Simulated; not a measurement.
# NH3, PBE: a self-consistent calculation at fixed positions

Program: an electronic-structure code (development build), plane waves with its own PAW datasets. The system is an isolated atom, molecule or cluster in a periodic box.

## Input

Lengths are in Å, energies in eV and positions fractional. Keys for the starting density, mixing and convergence are left out.

```yaml
crystal:
  lattice:
    - [8.139707, 0.0, 0.0]
    - [0.0, 8.915808, 0.0]
    - [0.0, 0.0, 8.894658]
  atoms:
    - { symbol: "N", position: [0.469797299, 0.513057746, 0.484329694] }
    - { symbol: H, position: [0.534019197, 0.484306924, 0.580187281] }
    - { symbol: H, position: [0.458749956, 0.418816801, 0.424739404] }
    - { symbol: H, position: [0.541250044, 0.581183199, 0.419812719] }
kpoints:
  mp_grid: { grid: [1, 1, 1], shift: [0.0, 0.0, 0.0] }
magnetization:
  spin_polarized: false
scf:
  occupations: { method: fixed }
  lower_state_search: "off"
hamiltonian:
  pseudopotentials: { kind: paw }
  xc: pbe
basis:
  ecutwfc: 420
```

## Result

- Free energy: -432.6165 eV per cell, -108.1541 eV per atom (its zero depends on the PAW datasets)
- Valence electrons: 8
- k-points at the start of the run: 1
- Spin: not polarised

Electrons near each atom are the smooth valence density's integral over a sphere (radii in Å: N 1.02, H 0.66). The spheres may overlap, only waves up to 11 Å⁻¹ are summed, and the values aren't ionic charges.

| Atom | Electrons |
|---|---|
| N 1 | 5.44 |
| H 2 | 0.93 |
| H 3 | 1.00 |
| H 4 | 0.96 |

Long-wave Fourier components of the smooth valence density, as its integral over the cell times exp(-iG·r), in electrons:

| h k l | d, Å | Re | Im |
|---|---|---|---|
| 0 1 0 | 8.916 | -7.38 | 0.38 |
| 0 0 1 | 8.895 | -7.31 | -0.86 |
| 1 0 0 | 8.140 | -7.29 | -0.87 |
| 0 1 1 | 6.297 | 6.84 | 0.38 |
| 0 1 -1 | 6.297 | 6.70 | -1.10 |
| 1 1 0 | 6.011 | 6.72 | 0.47 |
| 1 -1 0 | 6.011 | 6.77 | 1.15 |
| 1 0 1 | 6.005 | 6.54 | 1.62 |
| 1 0 -1 | 6.005 | 6.81 | 0.05 |
| 1 1 1 | 4.981 | -6.11 | -1.07 |
| 1 1 -1 | 4.981 | -6.24 | 0.15 |
| 1 -1 1 | 4.981 | -6.01 | -1.85 |
| 1 -1 -1 | 4.981 | -6.40 | -0.36 |
| 0 2 0 | 4.458 | 5.84 | -0.63 |

This state isn't known to be the ground state.
